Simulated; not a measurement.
# Si2Pd2Th, a composed functional: a self-consistent calculation at fixed positions

Program: an electronic-structure code (development build), plane waves with its own PAW datasets. The cell is a crystal's, with a point defect. It was generated, and needn't be a real material.

## Input

Lengths are in Å, energies in eV and positions fractional. Keys for the starting density, mixing and convergence are left out.

```yaml
crystal:
  lattice:
    - [-0.014792, 4.217292, 0.008663]
    - [4.163653, -0.014792, 0.016309]
    - [2.055111, 2.090987, -4.980755]
  atoms:
    - { symbol: Si, position: [0.790003, 0.237992, 0.464994] }
    - { symbol: Pd, position: [0.205406, 0.752982, 0.550363] }
    - { symbol: Si, position: [0.420903, 0.415889, 0.177953] }
    - { symbol: Pd, position: [0.626892, 0.601752, 0.76631] }
    - { symbol: Th, position: [0.057177, 0.961537, 0.979365] }
kpoints:
  mp_grid: { grid: [5, 5, 4], shift: [0.5, 0.0, 0.0] }
magnetization:
  spin_polarized: false
scf:
  occupations: { method: gaussian, width: 0.1957 }
  lower_state_search: "off"
hamiltonian:
  pseudopotentials: { kind: paw }
  xc: { exchange: { rpbe: 0.46, rpw86: 0.54 }, correlation: pbe }
basis:
  ecutwfc: 420
```

## Result

- Free energy: -28583.6264 eV per cell, -5716.7253 eV per atom (its zero depends on the PAW datasets)
- Energy extrapolated to zero smearing: -28583.6007 eV per cell
- Valence electrons: 56
- k-points at the start of the run: 51
- Spin: not polarised

Electrons near each atom are the smooth valence density's integral over a sphere (radii in Å: Si 1.40, Pd 1.40, Th 1.40). The spheres may overlap, only waves up to 11 Å⁻¹ are summed, and the values aren't ionic charges.

| Atom | Electrons |
|---|---|
| Si 1 | 3.44 |
| Pd 2 | 17.70 |
| Si 3 | 4.02 |
| Pd 4 | 18.08 |
| Th 5 | 8.62 |

Long-wave Fourier components of the smooth valence density, as its integral over the cell times exp(-iG·r), in electrons:

| h k l | d, Å | Re | Im |
|---|---|---|---|
| 0 0 1 | 4.993 | -6.60 | 18.0 |
| 1 0 0 | 3.891 | -1.51 | -4.59 |
| 1 0 1 | 3.879 | -6.16 | 3.08 |
| 0 1 0 | 3.854 | -6.63 | 20.5 |
| 0 1 1 | 3.832 | -10.5 | -18.0 |
| 1 -1 0 | 2.973 | 3.41 | -7.03 |
| 1 1 1 | 2.952 | 3.59 | 0.94 |
| 1 0 -1 | 2.618 | 2.86 | 13.9 |
| 0 1 -1 | 2.610 | 11.0 | -0.73 |
| 1 0 2 | 2.608 | 4.54 | -17.3 |
| 0 1 2 | 2.590 | 15.6 | 1.81 |
| 1 -1 1 | 2.558 | 15.9 | 7.81 |
| 1 -1 -1 | 2.552 | 10.4 | -5.69 |
| 1 1 0 | 2.551 | 14.6 | -7.26 |

This state isn't known to be the ground state.
